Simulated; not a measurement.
# SSn, PBE: a self-consistent calculation at fixed positions

Program: an electronic-structure code (development build), plane waves with its own PAW datasets. The system is an isolated atom, molecule or cluster in a periodic box.

## Input

Lengths are in Å, energies in eV and positions fractional. Keys for the starting density, mixing and convergence are left out.

```yaml
crystal:
  lattice:
    - [6.516686, 0.0, 0.0]
    - [0.0, 10.152118, 0.0]
    - [0.0, 0.0, 10.411053]
  atoms:
    - { symbol: S, position: [0.397096, 0.874282, 0.875348] }
    - { symbol: Sn, position: [0.368823, 0.596034, 0.712419] }
kpoints:
  mp_grid: { grid: [1, 1, 1], shift: [0.0, 0.0, 0.0] }
magnetization:
  spin_polarized: false
scf:
  occupations: { method: fermi_dirac }
  lower_state_search: "off"
hamiltonian:
  pseudopotentials: { kind: paw }
  xc: pbe
basis:
  ecutwfc: 420
```

## Result

- Free energy: -6921.9641 eV per cell, -3460.9820 eV per atom (its zero depends on the PAW datasets)
- Energy extrapolated to zero smearing: -6921.9121 eV per cell
- Valence electrons: 20
- k-points at the start of the run: 1
- Spin: not polarised

Electrons near each atom are the smooth valence density's integral over a sphere (radii in Å: S 1.32, Sn 1.40). The spheres may overlap, only waves up to 11 Å⁻¹ are summed, and the values aren't ionic charges.

| Atom | Electrons |
|---|---|
| S 1 | 4.83 |
| Sn 2 | 11.85 |

Long-wave Fourier components of the smooth valence density, as its integral over the cell times exp(-iG·r), in electrons:

| h k l | d, Å | Re | Im |
|---|---|---|---|
| 0 0 1 | 10.411 | 1.17 | 16.7 |
| 0 1 0 | 10.152 | -6.42 | 11.5 |
| 0 1 1 | 7.268 | -4.50 | -5.85 |
| 0 1 -1 | 7.268 | 14.5 | 8.19 |
| 1 0 0 | 6.517 | -12.3 | -11.9 |
| 1 0 1 | 5.524 | 9.28 | -10.3 |
| 1 0 -1 | 5.524 | -11.1 | 10.2 |
| 1 1 0 | 5.484 | 10.5 | -2.29 |
| 1 -1 0 | 5.484 | -3.12 | 12.0 |
| 0 0 2 | 5.205 | -9.93 | -0.42 |
| 0 2 0 | 5.076 | 3.73 | -5.64 |
| 1 1 1 | 4.852 | -2.01 | 6.21 |
| 1 1 -1 | 4.852 | -3.66 | -13.6 |
| 1 -1 1 | 4.852 | -14.4 | -3.63 |

This state isn't known to be the ground state.
